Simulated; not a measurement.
# F8V4, r2SCAN: a self-consistent calculation at fixed positions

Program: an electronic-structure code (development build), plane waves with its own PAW datasets. The cell is strained, with displaced atoms. It was generated, and needn't be a real material.

## Input

Lengths are in Å, energies in eV and positions fractional. Keys for the starting density, mixing and convergence are left out.

```yaml
crystal:
  lattice:
    - [4.855493, 0.018654, 0.093658]
    - [0.018654, 4.66615, 0.08605]
    - [0.126164, 0.115915, 6.579466]
  atoms:
    - { symbol: F, position: [0.287798, 0.321512, 0.977914] }
    - { symbol: F, position: [0.315721, 0.295403, 0.489506] }
    - { symbol: F, position: [0.195259, 0.800752, 0.258829] }
    - { symbol: F, position: [0.216171, 0.796712, 0.732181] }
    - { symbol: F, position: [0.691271, 0.665645, 0.999806] }
    - { symbol: F, position: [0.682881, 0.702858, 0.490839] }
    - { symbol: F, position: [0.800886, 0.186796, 0.25801] }
    - { symbol: F, position: [0.808531, 0.190516, 0.743294] }
    - { symbol: V, position: [0.988309, 0.030189, 0.005939] }
    - { symbol: V, position: [0.973604, 0.013209, 0.506166] }
    - { symbol: V, position: [0.527078, 0.500322, 0.24135] }
    - { symbol: V, position: [0.50664, 0.495637, 0.741895] }
kpoints:
  mp_grid: { grid: [4, 4, 3], shift: [0.0, 0.5, 0.0] }
magnetization:
  spin_polarized: false
scf:
  occupations: { method: fermi_dirac, width: 0.0218 }
  lower_state_search: "off"
hamiltonian:
  pseudopotentials: { kind: paw }
  xc: r2scan
basis:
  ecutwfc: 500
```

## Result

- Free energy: -18148.5741 eV per cell, -1512.3812 eV per atom (its zero depends on the PAW datasets)
- Energy extrapolated to zero smearing: -18148.5425 eV per cell
- Valence electrons: 108
- k-points at the start of the run: 24
- Spin: not polarised

Electrons near each atom are the smooth valence density's integral over a sphere (radii in Å: F 0.96, V 1.40). The spheres may overlap, only waves up to 11 Å⁻¹ are summed, and the values aren't ionic charges.

| Atom | Electrons |
|---|---|
| F 1 | 6.77 |
| F 2 | 6.75 |
| F 3 | 6.73 |
| F 4 | 6.75 |
| F 5 | 6.79 |
| F 6 | 6.78 |
| F 7 | 6.81 |
| F 8 | 6.80 |
| V 9 | 12.11 |
| V 10 | 12.33 |
| V 11 | 12.39 |
| V 12 | 12.35 |

Long-wave Fourier components of the smooth valence density, as its integral over the cell times exp(-iG·r), in electrons:

| h k l | d, Å | Re | Im |
|---|---|---|---|
| 0 0 1 | 6.573 | -1.75 | 0.09 |
| 1 0 0 | 4.853 | -1.20 | 4.17 |
| 0 1 0 | 4.664 | -1.22 | -2.96 |
| 1 0 1 | 3.977 | 3.22 | -1.05 |
| 0 1 1 | 3.869 | -1.90 | -2.06 |
| 1 0 -1 | 3.834 | -1.27 | 0.02 |
| 0 1 -1 | 3.741 | -3.80 | -1.19 |
| 1 1 0 | 3.374 | 41.8 | -2.75 |
| 1 -1 0 | 3.351 | 39.5 | 3.97 |
| 0 0 2 | 3.286 | -0.01 | -0.74 |
| 1 1 1 | 3.068 | -1.55 | -2.49 |
| 1 -1 1 | 2.986 | -0.81 | 0.34 |
| 1 -1 -1 | 2.985 | 2.83 | 0.66 |
| 1 1 -1 | 2.940 | 0.21 | -2.48 |

This state isn't known to be the ground state.
